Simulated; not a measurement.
# Co4O8H4, PBE +U: a self-consistent calculation at fixed positions

Program: an electronic-structure code (development build), plane waves with its own PAW datasets. The cell is a known structure type with other elements put in, at an estimated volume. It was generated, and needn't be a real material.

## Input

Lengths are in Å, energies in eV and positions fractional. Keys for the starting density, mixing and convergence are left out.

```yaml
crystal:
  lattice:
    - [9.16460143, 0.0, 0.0]
    - [0.0, 4.10518863, 0.0]
    - [0.0, 0.0, 2.75309469]
  atoms:
    - { symbol: Co, position: [0.0, 0.27452, 0.0] }
    - { symbol: Co, position: [0.5, 0.27452, 0.0] }
    - { symbol: Co, position: [0.25, 0.72548, 0.5] }
    - { symbol: Co, position: [0.75, 0.72548, 0.5] }
    - { symbol: O, position: [0.171, 0.4985, 0.0] }
    - { symbol: O, position: [0.671, 0.4985, 0.0] }
    - { symbol: O, position: [0.421, 0.5015, 0.5] }
    - { symbol: O, position: [0.921, 0.5015, 0.5] }
    - { symbol: O, position: [0.322795, 0.99916, 0.0] }
    - { symbol: O, position: [0.822795, 0.99916, 0.0] }
    - { symbol: O, position: [0.072795, 0.00084, 0.5] }
    - { symbol: O, position: [0.572795, 0.00084, 0.5] }
    - { symbol: H, position: [0.263937, 0.18762, 0.0] }
    - { symbol: H, position: [0.763937, 0.18762, 0.0] }
    - { symbol: H, position: [0.013937, 0.81238, 0.5] }
    - { symbol: H, position: [0.513937, 0.81238, 0.5] }
kpoints:
  mp_grid: { grid: [2, 5, 6], shift: [0.5, 0.0, 0.0] }
magnetization:
  spin_polarized: true
scf:
  occupations: { method: cold, width: 0.0533 }
hamiltonian:
  pseudopotentials: { kind: paw }
  xc: pbe
  hubbard:
    projectors: all-electron-ortho-atomic
    sites: [{ species: Co, l: d, u_eff: 6.87 }]
basis:
  ecutwfc: 420
```

## Result

- Free energy: -25088.4874 eV per cell, -1568.0305 eV per atom (its zero depends on the PAW datasets)
- Energy extrapolated to zero smearing: -25088.4874 eV per cell
- Valence electrons: 120
- k-points at the start of the run: 12
- Spin: collinear, with every site's spin moment under 0.01 μB

Electrons near each atom are the smooth valence density's integral over a sphere (radii in Å: Co 1.39, O 0.95, H 0.66). The spheres may overlap, only waves up to 11 Å⁻¹ are summed, and the values aren't ionic charges.

| Atom | Electrons |
|---|---|
| Co 1 | 18.38 |
| Co 2 | 18.38 |
| Co 3 | 18.38 |
| Co 4 | 18.38 |
| O 5 | 5.86 |
| O 6 | 5.86 |
| O 7 | 5.86 |
| O 8 | 5.86 |
| O 9 | 6.00 |
| O 10 | 6.00 |
| O 11 | 6.00 |
| O 12 | 6.00 |
| H 13 | 1.19 |
| H 14 | 1.19 |
| H 15 | 1.19 |
| H 16 | 1.19 |

Long-wave Fourier components of the smooth valence density, as the integral over the cell of the density times exp(-iG·r), in electrons:

| h k l | d, Å | Re | Im |
|---|---|---|---|
| 0 1 0 | 4.105 | -7.70 | 0.00 |
| 2 1 0 | 3.058 | 0.18 | -47.5 |
| 2 -1 0 | 3.058 | -0.18 | 47.5 |
| 2 0 1 | 2.360 | 24.6 | -0.47 |
| 2 0 -1 | 2.360 | 24.6 | -0.47 |
| 4 0 0 | 2.291 | 34.6 | -1.29 |
| 0 1 1 | 2.287 | 0.00 | -43.5 |
| 0 1 -1 | 2.287 | 0.00 | -43.5 |
| 0 2 0 | 2.053 | -12.9 | 0.00 |
| 2 1 1 | 2.046 | -7.35 | 20.6 |
| 2 1 -1 | 2.046 | -7.35 | 20.6 |
| 2 -1 1 | 2.046 | -7.35 | 20.6 |
| 2 -1 -1 | 2.046 | -7.35 | 20.6 |
| 4 1 0 | 2.001 | -3.63 | -23.2 |

This state isn't known to be the ground state.
